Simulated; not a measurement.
# Br2N2Hf2, r2SCANh: a self-consistent calculation at fixed positions

Program: an electronic-structure code (development build), plane waves with its own PAW datasets. The cell is strained, with displaced atoms. It was generated, and needn't be a real material.

## Input

Lengths are in Å, energies in eV and positions fractional. Keys for the starting density, mixing and convergence are left out.

```yaml
crystal:
  lattice:
    - [3.988695, 0.060317, -0.036127]
    - [0.052176, 3.575228, 0.042063]
    - [-0.075861, 0.102107, 8.776108]
  atoms:
    - { symbol: Br, position: [0.252163, 0.227555, 0.338758] }
    - { symbol: Br, position: [0.736985, 0.772488, 0.646209] }
    - { symbol: "N", position: [0.248615, 0.249143, 0.961408] }
    - { symbol: "N", position: [0.741423, 0.738817, 0.033301] }
    - { symbol: Hf, position: [0.282986, 0.762954, 0.097508] }
    - { symbol: Hf, position: [0.758048, 0.236686, 0.900911] }
kpoints:
  mp_grid: { grid: [3, 3, 1], shift: [0, 0, 0] }
magnetization:
  spin_polarized: false
scf:
  occupations: { method: gaussian, width: 0.0969 }
hamiltonian:
  pseudopotentials: { kind: paw }
  xc: r2scanh
basis:
  ecutwfc: 500
```

## Result

The hybrid ran on the mesh above. Its free energy and density were then corrected to a 5×5×2 mesh, by adding the change that an r2SCAN run showed between the two meshes.

- Free energy: -37828.2562 eV per cell, -6304.7094 eV per atom (its zero depends on the PAW datasets)
- Valence electrons: 76
- k-points at the start of the run: 5
- Spin: not polarised

Electrons near each atom are the smooth valence density's integral over a sphere (radii in Å: Br 1.40, N 1.02, Hf 1.40). The spheres may overlap, only waves up to 11 Å⁻¹ are summed, and the values aren't ionic charges.

| Atom | Electrons |
|---|---|
| Br 1 | 6.14 |
| Br 2 | 6.10 |
| N 3 | 5.19 |
| N 4 | 5.23 |
| Hf 5 | 24.38 |
| Hf 6 | 24.29 |

Long-wave Fourier components of the smooth valence density, as its integral over the cell times exp(-iG·r), in electrons:

| h k l | d, Å | Re | Im |
|---|---|---|---|
| 0 0 1 | 8.773 | 42.0 | 0.03 |
| 0 0 2 | 4.387 | 18.3 | 0.04 |
| 1 0 0 | 3.987 | -3.72 | 0.36 |
| 1 0 -1 | 3.655 | 24.2 | -2.77 |
| 1 0 1 | 3.605 | -28.8 | 2.60 |
| 0 1 0 | 3.573 | 3.99 | 0.01 |
| 0 1 1 | 3.337 | 19.0 | -0.06 |
| 0 1 -1 | 3.282 | -15.5 | -0.20 |
| 1 0 -2 | 2.978 | 23.0 | -4.03 |
| 0 0 3 | 2.924 | 1.44 | 0.90 |
| 1 0 2 | 2.924 | -24.8 | 4.76 |
| 0 1 2 | 2.803 | 39.2 | 0.97 |
| 0 1 -2 | 2.739 | -37.5 | 0.68 |
| 1 1 0 | 2.702 | 20.5 | -4.68 |

This state isn't known to be the ground state.
